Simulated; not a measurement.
# Pr2Pd2Br2O6, PBE: a self-consistent calculation at fixed positions

Program: an electronic-structure code (development build), plane waves with its own PAW datasets. The cell is disordered. It was generated, and needn't be a real material.

## Input

Lengths are in Å, energies in eV and positions fractional. Keys for the starting density, mixing and convergence are left out.

```yaml
crystal:
  lattice:
    - [4.857508, 0.070641, 0.116645]
    - [-0.102376, 4.901895, 1.462506]
    - [0.073573, -0.06905, 8.192112]
  atoms:
    - { symbol: Pr, position: [0.614539, 0.815432, 0.713234] }
    - { symbol: Pr, position: [0.748224, 0.015944, 0.224828] }
    - { symbol: Pd, position: [0.250614, 0.375012, 0.05487] }
    - { symbol: Pd, position: [0.231369, 0.13837, 0.432981] }
    - { symbol: Br, position: [0.115286, 0.598577, 0.573699] }
    - { symbol: Br, position: [0.249156, 0.656, 0.273793] }
    - { symbol: O, position: [0.460006, 0.083142, 0.936803] }
    - { symbol: O, position: [0.504676, 0.734078, 0.0452] }
    - { symbol: O, position: [0.869661, 0.42898, 0.407247] }
    - { symbol: O, position: [0.214853, 0.291611, 0.798508] }
    - { symbol: O, position: [0.887574, 0.375509, 0.88783] }
    - { symbol: O, position: [0.823166, 0.551736, 0.066142] }
kpoints:
  mp_grid: { grid: [4, 4, 3], shift: [0.0, 0.0, 0.5] }
magnetization:
  spin_polarized: false
scf:
  occupations: { method: fermi_dirac }
  lower_state_search: "off"
hamiltonian:
  pseudopotentials: { kind: paw }
  xc: pbe
basis:
  ecutwfc: 420
```

## Result

- Free energy: -36769.8215 eV per cell, -3064.1518 eV per atom (its zero depends on the PAW datasets)
- Energy extrapolated to zero smearing: -36769.3055 eV per cell
- Valence electrons: 112
- k-points at the start of the run: 26
- Spin: not polarised

Electrons near each atom are the smooth valence density's integral over a sphere (radii in Å: Pr 1.40, Pd 1.40, Br 1.40, O 0.95). The spheres may overlap, only waves up to 11 Å⁻¹ are summed, and the values aren't ionic charges.

| Atom | Electrons |
|---|---|
| Pr 1 | 10.28 |
| Pr 2 | 10.31 |
| Pd 3 | 17.30 |
| Pd 4 | 17.23 |
| Br 5 | 6.30 |
| Br 6 | 6.32 |
| O 7 | 5.45 |
| O 8 | 5.49 |
| O 9 | 5.49 |
| O 10 | 5.43 |
| O 11 | 5.39 |
| O 12 | 5.41 |

Long-wave Fourier components of the smooth valence density, as its integral over the cell times exp(-iG·r), in electrons:

| h k l | d, Å | Re | Im |
|---|---|---|---|
| 0 0 1 | 7.866 | 10.7 | -11.8 |
| 0 1 0 | 4.915 | -6.09 | -14.9 |
| 1 0 0 | 4.857 | -0.64 | -17.4 |
| 0 1 1 | 4.812 | -19.6 | -4.86 |
| 1 0 1 | 4.197 | -13.8 | -0.83 |
| 1 0 -1 | 4.071 | -6.28 | 8.46 |
| 0 0 2 | 3.933 | 14.1 | 3.45 |
| 0 1 -1 | 3.729 | -9.36 | -0.81 |
| 0 1 2 | 3.597 | 6.28 | -5.55 |
| 1 -1 0 | 3.470 | 6.15 | 14.4 |
| 1 1 0 | 3.440 | -35.1 | -7.24 |
| 1 1 1 | 3.439 | -0.17 | 2.10 |
| 1 -1 -1 | 3.397 | 0.38 | 14.7 |
| 1 0 2 | 3.109 | 6.05 | -11.4 |

This state isn't known to be the ground state.
